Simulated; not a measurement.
# Ag2Br6Pb2Ti2Cs4Cl12, a composed functional: a self-consistent calculation at fixed positions

Program: an electronic-structure code (development build), plane waves with its own PAW datasets. The cell is a stack of two films. It was generated, and needn't be a real material.

## Input

Lengths are in Å, energies in eV and positions fractional. Keys for the starting density, mixing and convergence are left out.

```yaml
crystal:
  lattice:
    - [7.199838, -0.209311, -0.089701]
    - [0.193974, -6.707289, -0.038151]
    - [-0.215876, 0.099076, 16.933236]
  atoms:
    - { symbol: Ag, position: [0.158294, 0.76504, 0.165205] }
    - { symbol: Ag, position: [0.189959, 0.220285, 0.167928] }
    - { symbol: Br, position: [0.163696, 0.019458, 0.273713] }
    - { symbol: Br, position: [0.931193, 0.514225, 0.220058] }
    - { symbol: Br, position: [0.975755, 0.040771, 0.12263] }
    - { symbol: Br, position: [0.172739, 0.503206, 0.06098] }
    - { symbol: Br, position: [0.431537, 0.976371, 0.127703] }
    - { symbol: Br, position: [0.373174, 0.520764, 0.223064] }
    - { symbol: Pb, position: [0.691884, 0.521145, 0.049802] }
    - { symbol: Pb, position: [0.659228, 0.965044, 0.316927] }
    - { symbol: Ti, position: [0.052804, 0.176323, 0.435907] }
    - { symbol: Ti, position: [0.555018, 0.703768, 0.753435] }
    - { symbol: Cs, position: [0.052842, 0.69915, 0.596606] }
    - { symbol: Cs, position: [0.575878, 0.157884, 0.893229] }
    - { symbol: Cs, position: [0.519759, 0.174825, 0.575413] }
    - { symbol: Cs, position: [0.079979, 0.720171, 0.882711] }
    - { symbol: Cl, position: [0.837798, 0.443255, 0.435773] }
    - { symbol: Cl, position: [0.300201, 0.900857, 0.730491] }
    - { symbol: Cl, position: [0.308251, 0.455295, 0.424414] }
    - { symbol: Cl, position: [0.767526, 0.932251, 0.743674] }
    - { symbol: Cl, position: [0.315554, 0.917372, 0.443202] }
    - { symbol: Cl, position: [0.777572, 0.460061, 0.731789] }
    - { symbol: Cl, position: [0.830819, 0.987695, 0.443779] }
    - { symbol: Cl, position: [0.33272, 0.478611, 0.732003] }
    - { symbol: Cl, position: [0.110842, 0.180893, 0.577026] }
    - { symbol: Cl, position: [0.594433, 0.724906, 0.887318] }
    - { symbol: Cl, position: [0.526079, 0.683107, 0.570383] }
    - { symbol: Cl, position: [0.095608, 0.176113, 0.906782] }
kpoints:
  mp_grid: { grid: [3, 3, 1], shift: [0.0, 0.5, 0.0] }
magnetization:
  spin_polarized: false
scf:
  occupations: { method: fermi_dirac }
  lower_state_search: "off"
hamiltonian:
  pseudopotentials: { kind: paw }
  xc: { exchange: r2scan, correlation: pbesol }
basis:
  ecutwfc: 500
```

## Result

- Free energy: -96759.7379 eV per cell, -3455.7049 eV per atom (its zero depends on the PAW datasets)
- Energy extrapolated to zero smearing: -96759.5619 eV per cell
- Valence electrons: 252
- k-points at the start of the run: 5
- Spin: not polarised

Electrons near each atom are the smooth valence density's integral over a sphere (radii in Å: Ag 1.40, Br 1.40, Pb 1.40, Ti 1.40, Cs 1.40, Cl 1.28). The spheres may overlap, only waves up to 11 Å⁻¹ are summed, and the values aren't ionic charges.

| Atom | Electrons |
|---|---|
| Ag 1 | 18.52 |
| Ag 2 | 18.71 |
| Br 3 | 6.39 |
| Br 4 | 6.14 |
| Br 5 | 6.63 |
| Br 6 | 6.23 |
| Br 7 | 6.25 |
| Br 8 | 6.24 |
| Pb 9 | 11.65 |
| Pb 10 | 11.71 |
| Ti 11 | 10.93 |
| Ti 12 | 11.23 |
| Cs 13 | 6.71 |
| Cs 14 | 6.72 |
| Cs 15 | 6.74 |
| Cs 16 | 6.72 |
| Cl 17 | 6.25 |
| Cl 18 | 6.33 |
| Cl 19 | 6.18 |
| Cl 20 | 6.32 |
| Cl 21 | 6.24 |
| Cl 22 | 6.29 |
| Cl 23 | 6.46 |
| Cl 24 | 6.31 |
| Cl 25 | 6.28 |
| Cl 26 | 6.35 |
| Cl 27 | 6.22 |
| Cl 28 | 6.23 |

Long-wave Fourier components of the smooth valence density, as its integral over the cell times exp(-iG·r), in electrons:

| h k l | d, Å | Re | Im |
|---|---|---|---|
| 0 0 1 | 16.928 | 1.96 | -23.1 |
| 0 0 2 | 8.464 | -19.0 | -23.2 |
| 1 0 0 | 7.189 | 9.39 | -28.2 |
| 0 1 0 | 6.699 | 9.42 | 10.4 |
| 1 0 -1 | 6.677 | 29.6 | 22.4 |
| 1 0 1 | 6.559 | -26.4 | -35.7 |
| 0 1 -1 | 6.251 | 2.45 | 22.9 |
| 0 1 1 | 6.207 | -31.2 | -3.83 |
| 0 0 3 | 5.643 | -43.2 | -21.3 |
| 1 0 -2 | 5.548 | 40.1 | 19.3 |
| 1 0 2 | 5.414 | -21.2 | 1.53 |
| 0 1 -2 | 5.280 | -12.3 | -35.7 |
| 0 1 2 | 5.226 | -0.55 | -7.46 |
| 1 1 0 | 5.048 | -3.02 | -24.6 |

This state isn't known to be the ground state.
